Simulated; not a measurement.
# Bi2K2F12, a composed functional: a self-consistent calculation at fixed positions

Program: an electronic-structure code (development build), plane waves with its own PAW datasets. The cell is a known structure type with other elements put in, at an estimated volume, with no exact symmetry. It was generated, and needn't be a real material.

## Input

Lengths are in Å, energies in eV and positions fractional. Keys for the starting density, mixing and convergence are left out.

```yaml
crystal:
  lattice:
    - [5.28802363, 0.09493317, -0.00475762]
    - [0.09493317, 5.39765494, 0.01800294]
    - [-0.00912815, 0.03454501, 10.30926073]
  atoms:
    - { symbol: Bi, position: [0.018085, 0.008295, 0.263505] }
    - { symbol: Bi, position: [0.989541, 0.970871, 0.756434] }
    - { symbol: K, position: [0.504752, 0.568395, 0.984968] }
    - { symbol: K, position: [0.472896, 0.503944, 0.491152] }
    - { symbol: F, position: [0.248579, 0.686566, 0.248355] }
    - { symbol: F, position: [0.731062, 0.719112, 0.763547] }
    - { symbol: F, position: [0.743344, 0.317891, 0.257532] }
    - { symbol: F, position: [0.319582, 0.269599, 0.736868] }
    - { symbol: F, position: [0.320679, 0.154346, 0.083285] }
    - { symbol: F, position: [0.123034, 0.703513, 0.91031] }
    - { symbol: F, position: [0.755879, 0.847779, 0.098116] }
    - { symbol: F, position: [0.863067, 0.266101, 0.911823] }
    - { symbol: F, position: [0.727347, 0.120368, 0.607791] }
    - { symbol: F, position: [0.900031, 0.729342, 0.362762] }
    - { symbol: F, position: [0.265642, 0.88808, 0.602447] }
    - { symbol: F, position: [0.094595, 0.307099, 0.377819] }
kpoints:
  mp_grid: { grid: [4, 4, 2], shift: [0.5, 0.0, 0.5] }
magnetization:
  spin_polarized: false
scf:
  occupations: { method: methfessel_paxton, width: 0.0224 }
  lower_state_search: "off"
hamiltonian:
  pseudopotentials: { kind: paw }
  xc: { exchange: pbe, correlation: pbe }
basis:
  ecutwfc: 420
```

## Result

- Free energy: -37564.6518 eV per cell, -2347.7907 eV per atom (its zero depends on the PAW datasets)
- Energy extrapolated to zero smearing: -37564.6518 eV per cell
- Valence electrons: 132
- k-points at the start of the run: 16
- Spin: not polarised

Electrons near each atom are the smooth valence density's integral over a sphere (radii in Å: Bi 1.40, K 1.40, F 0.96). The spheres may overlap, only waves up to 11 Å⁻¹ are summed, and the values aren't ionic charges.

| Atom | Electrons |
|---|---|
| Bi 1 | 12.78 |
| Bi 2 | 12.60 |
| K 3 | 7.92 |
| K 4 | 7.81 |
| F 5 | 6.63 |
| F 6 | 6.69 |
| F 7 | 6.59 |
| F 8 | 6.53 |
| F 9 | 6.51 |
| F 10 | 6.60 |
| F 11 | 6.57 |
| F 12 | 6.54 |
| F 13 | 6.60 |
| F 14 | 6.71 |
| F 15 | 6.61 |
| F 16 | 6.65 |

Long-wave Fourier components of the smooth valence density, as its integral over the cell times exp(-iG·r), in electrons:

| h k l | d, Å | Re | Im |
|---|---|---|---|
| 0 0 1 | 10.309 | 2.25 | -1.38 |
| 0 1 0 | 5.395 | 13.3 | 4.34 |
| 1 0 0 | 5.285 | 20.2 | 0.17 |
| 0 0 2 | 5.154 | -20.6 | 5.48 |
| 0 1 1 | 4.793 | -2.32 | 9.55 |
| 0 1 -1 | 4.767 | 0.00 | -1.63 |
| 1 0 -1 | 4.707 | 0.48 | 9.09 |
| 1 0 1 | 4.700 | -2.74 | -3.13 |
| 1 1 0 | 3.845 | 24.3 | 5.02 |
| 0 1 2 | 3.740 | -20.7 | -20.2 |
| 0 1 -2 | 3.714 | -16.7 | 19.1 |
| 1 -1 0 | 3.710 | 23.7 | -2.11 |
| 1 0 -2 | 3.694 | -23.2 | -23.8 |
| 1 0 2 | 3.687 | -26.7 | 18.9 |

This state isn't known to be the ground state.
